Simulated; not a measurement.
# Cd2P4Ce2, r2SCAN: a self-consistent calculation at fixed positions

Program: an electronic-structure code (development build), plane waves with its own PAW datasets. The cell is a known structure type with other elements put in, then strained and with its atoms displaced. It was generated, and needn't be a real material.

## Input

Lengths are in Å, energies in eV and positions fractional. Keys for the starting density, mixing and convergence are left out.

```yaml
crystal:
  lattice:
    - [4.135505, 0.006264, 0.008884]
    - [0.006264, 4.101725, -0.007291]
    - [0.022934, -0.018822, 10.633918]
  atoms:
    - { symbol: Cd, position: [0.699461, 0.273823, 0.029095] }
    - { symbol: Cd, position: [0.254487, 0.829657, 0.99726] }
    - { symbol: P, position: [0.255912, 0.236307, 0.204438] }
    - { symbol: P, position: [0.687759, 0.779251, 0.829213] }
    - { symbol: Ce, position: [0.169764, 0.236661, 0.733001] }
    - { symbol: Ce, position: [0.689413, 0.668355, 0.278998] }
    - { symbol: P, position: [0.80149, 0.264617, 0.486747] }
    - { symbol: P, position: [0.274195, 0.767522, 0.518245] }
kpoints:
  mp_grid: { grid: [4, 5, 2], shift: [0.5, 0.5, 0.0] }
magnetization:
  spin_polarized: false
scf:
  occupations: { method: fermi_dirac }
  lower_state_search: standard
hamiltonian:
  pseudopotentials: { kind: paw }
  xc: r2scan
basis:
  ecutwfc: 500
```

## Result

- Free energy: -32756.3198 eV per cell, -4094.5400 eV per atom (its zero depends on the PAW datasets)
- Energy extrapolated to zero smearing: -32756.1165 eV per cell
- Valence electrons: 84
- k-points at the start of the run: 20
- Spin: not polarised

Electrons near each atom are the smooth valence density's integral over a sphere (radii in Å: Cd 1.40, P 1.39, Ce 1.40). The spheres may overlap, only waves up to 11 Å⁻¹ are summed, and the values aren't ionic charges.

| Atom | Electrons |
|---|---|
| Cd 1 | 18.88 |
| Cd 2 | 18.88 |
| P 3 | 4.54 |
| P 4 | 4.47 |
| Ce 5 | 9.25 |
| Ce 6 | 9.35 |
| P 7 | 4.21 |
| P 8 | 4.16 |

Long-wave Fourier components of the smooth valence density, as its integral over the cell times exp(-iG·r), in electrons:

| h k l | d, Å | Re | Im |
|---|---|---|---|
| 0 0 1 | 10.634 | 29.3 | -3.29 |
| 0 0 2 | 5.317 | 19.3 | -3.51 |
| 1 0 0 | 4.136 | -5.48 | -0.72 |
| 0 1 0 | 4.102 | 3.27 | -2.70 |
| 1 0 1 | 3.860 | 3.96 | 4.48 |
| 1 0 -1 | 3.849 | -16.0 | -6.37 |
| 0 1 -1 | 3.832 | 2.68 | -5.83 |
| 0 1 1 | 3.822 | 9.11 | 3.23 |
| 0 0 3 | 3.545 | 23.5 | -5.87 |
| 1 0 2 | 3.271 | -5.24 | -1.09 |
| 1 0 -2 | 3.257 | -3.30 | -0.86 |
| 0 1 -2 | 3.253 | 16.6 | 0.58 |
| 0 1 2 | 3.242 | -3.74 | 0.95 |
| 1 1 0 | 2.917 | 18.0 | -11.8 |

This state isn't known to be the ground state.
